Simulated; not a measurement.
# LuRu, r2SCAN: a self-consistent calculation at fixed positions

Program: an electronic-structure code (development build), plane waves with its own PAW datasets. The system is an isolated atom, molecule or cluster in a periodic box.

## Input

Lengths are in Å, energies in eV and positions fractional. Keys for the starting density, mixing and convergence are left out.

```yaml
crystal:
  lattice:
    - [10.262188, 0.0, 0.0]
    - [0.0, 12.716847, 0.0]
    - [0.0, 0.0, 14.169719]
  atoms:
    - { symbol: Lu, position: [0.492464201, 0.597453845, 0.346625105], spin: 1.0 }
    - { symbol: Ru, position: [0.507535799, 0.402546155, 0.653374895], spin: 4.0 }
kpoints:
  mp_grid: { grid: [1, 1, 1], shift: [0.0, 0.0, 0.0] }
magnetization:
  spin_polarized: true
scf:
  occupations: { method: gaussian, width: 0.1706 }
hamiltonian:
  pseudopotentials: { kind: paw }
  xc: r2scan
basis:
  ecutwfc: 500
```

## Result

- Free energy: -20623.9463 eV per cell, -10311.9731 eV per atom (its zero depends on the PAW datasets)
- Energy extrapolated to zero smearing: -20623.9185 eV per cell
- Valence electrons: 41
- k-points at the start of the run: 1
- Spin: collinear
- Total spin moment of the cell: about 4.7 μB

Electrons near each atom are the smooth valence density's integral over a sphere (radii in Å: Lu 1.40, Ru 1.40). The spheres may overlap, only waves up to 11 Å⁻¹ are summed, and the values aren't ionic charges. The spin moments are the program's own, from other spheres that don't overlap.

| Atom | Electrons | Spin moment, μB |
|---|---|---|
| Lu 1 | 22.68 | 0.79 |
| Ru 2 | 14.48 | 3.66 |

Long-wave Fourier components of the smooth valence density, as its integral over the cell times exp(-iG·r), in electrons:

| h k l | d, Å | Re | Im |
|---|---|---|---|
| 0 0 1 | 14.170 | -22.8 | -7.11 |
| 0 1 0 | 12.717 | -32.5 | 4.95 |
| 1 0 0 | 10.262 | -39.0 | -0.40 |
| 0 1 1 | 9.464 | 36.4 | 2.92 |
| 0 1 -1 | 9.464 | -0.17 | -8.51 |
| 1 0 1 | 8.311 | 20.3 | 7.14 |
| 1 0 -1 | 8.311 | 23.2 | -6.68 |
| 1 1 0 | 7.986 | 32.0 | -4.49 |
| 1 -1 0 | 7.986 | 30.0 | 5.14 |
| 0 0 2 | 7.085 | -13.0 | 7.81 |
| 1 1 1 | 6.957 | -34.1 | -3.21 |
| 1 1 -1 | 6.957 | -1.59 | 8.30 |
| 1 -1 1 | 6.957 | 1.92 | -8.30 |
| 1 -1 -1 | 6.957 | -35.4 | 2.48 |

A later search on this cell and these settings reached a state 31 meV per atom lower, so the state above isn't the ground state.
